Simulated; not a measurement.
# B2N3Hf3Co2, a composed functional: a self-consistent calculation at fixed positions

Program: an electronic-structure code (development build), plane waves with its own PAW datasets. The cell is a known structure type with other elements put in, then strained and with its atoms displaced. It was generated, and needn't be a real material.

## Input

Lengths are in Å, energies in eV and positions fractional. Keys for the starting density, mixing and convergence are left out.

```yaml
crystal:
  lattice:
    - [0.043853, 3.388136, 0.034611]
    - [3.348677, 0.043853, 0.006018]
    - [1.679226, 1.617994, -9.759479]
  atoms:
    - { symbol: B, position: [0.179777, 0.180545, 0.60073] }
    - { symbol: B, position: [0.729969, 0.799794, 0.390392] }
    - { symbol: "N", position: [0.053766, 0.070417, 0.764459] }
    - { symbol: "N", position: [0.853569, 0.796528, 0.236935] }
    - { symbol: Hf, position: [0.3594, 0.413432, 0.239845] }
    - { symbol: Hf, position: [0.62275, 0.624505, 0.738374] }
    - { symbol: "N", position: [0.491805, 0.499598, 0.031544] }
    - { symbol: Hf, position: [0.011912, 0.067654, 0.995981] }
    - { symbol: Co, position: [0.230877, 0.702163, 0.502152] }
    - { symbol: Co, position: [0.810853, 0.201845, 0.521396] }
kpoints:
  mp_grid: { grid: [4, 4, 1], shift: [0, 0, 0] }
magnetization:
  spin_polarized: false
scf:
  occupations: { method: fermi_dirac, width: 0.0328 }
hamiltonian:
  pseudopotentials: { kind: paw }
  xc: { exchange: pbesol, correlation: pbesol, exx: { coeff: 0.116 } }
basis:
  ecutwfc: 420
```

## Result

The hybrid ran on the mesh above. Its free energy and density were then corrected to a 5×5×2 mesh, by adding the change that a PBEsol run showed between the two meshes.

- Free energy: -58482.5333 eV per cell, -5848.2533 eV per atom (its zero depends on the PAW datasets)
- Valence electrons: 133
- k-points at the start of the run: 10
- Spin: not polarised

Electrons near each atom are the smooth valence density's integral over a sphere (radii in Å: B 1.15, N 1.02, Hf 1.40, Co 1.39). The spheres may overlap, only waves up to 11 Å⁻¹ are summed, and the values aren't ionic charges.

| Atom | Electrons |
|---|---|
| B 1 | 4.40 |
| B 2 | 3.47 |
| N 3 | 5.00 |
| N 4 | 5.12 |
| Hf 5 | 24.31 |
| Hf 6 | 24.05 |
| N 7 | 4.90 |
| Hf 8 | 23.98 |
| Co 9 | 18.06 |
| Co 10 | 18.18 |

Long-wave Fourier components of the smooth valence density, as its integral over the cell times exp(-iG·r), in electrons:

| h k l | d, Å | Re | Im |
|---|---|---|---|
| 0 0 1 | 9.778 | -7.13 | 1.97 |
| 0 0 2 | 4.889 | 4.85 | -10.9 |
| 1 0 0 | 3.349 | 2.48 | -2.01 |
| 1 0 1 | 3.326 | -14.1 | -0.18 |
| 0 1 0 | 3.301 | -10.3 | -2.13 |
| 0 1 1 | 3.298 | -1.32 | -2.38 |
| 0 0 3 | 3.259 | -4.29 | 5.35 |
| 1 0 -1 | 3.030 | 29.8 | -4.21 |
| 0 1 -1 | 2.982 | 25.1 | -14.9 |
| 1 0 2 | 2.981 | 39.3 | 0.57 |
| 0 1 2 | 2.974 | 32.0 | -6.66 |
| 1 0 -2 | 2.586 | 33.4 | -6.06 |
| 0 1 -2 | 2.547 | 34.8 | -15.1 |
| 0 1 3 | 2.539 | 31.7 | -3.52 |

This state isn't known to be the ground state.
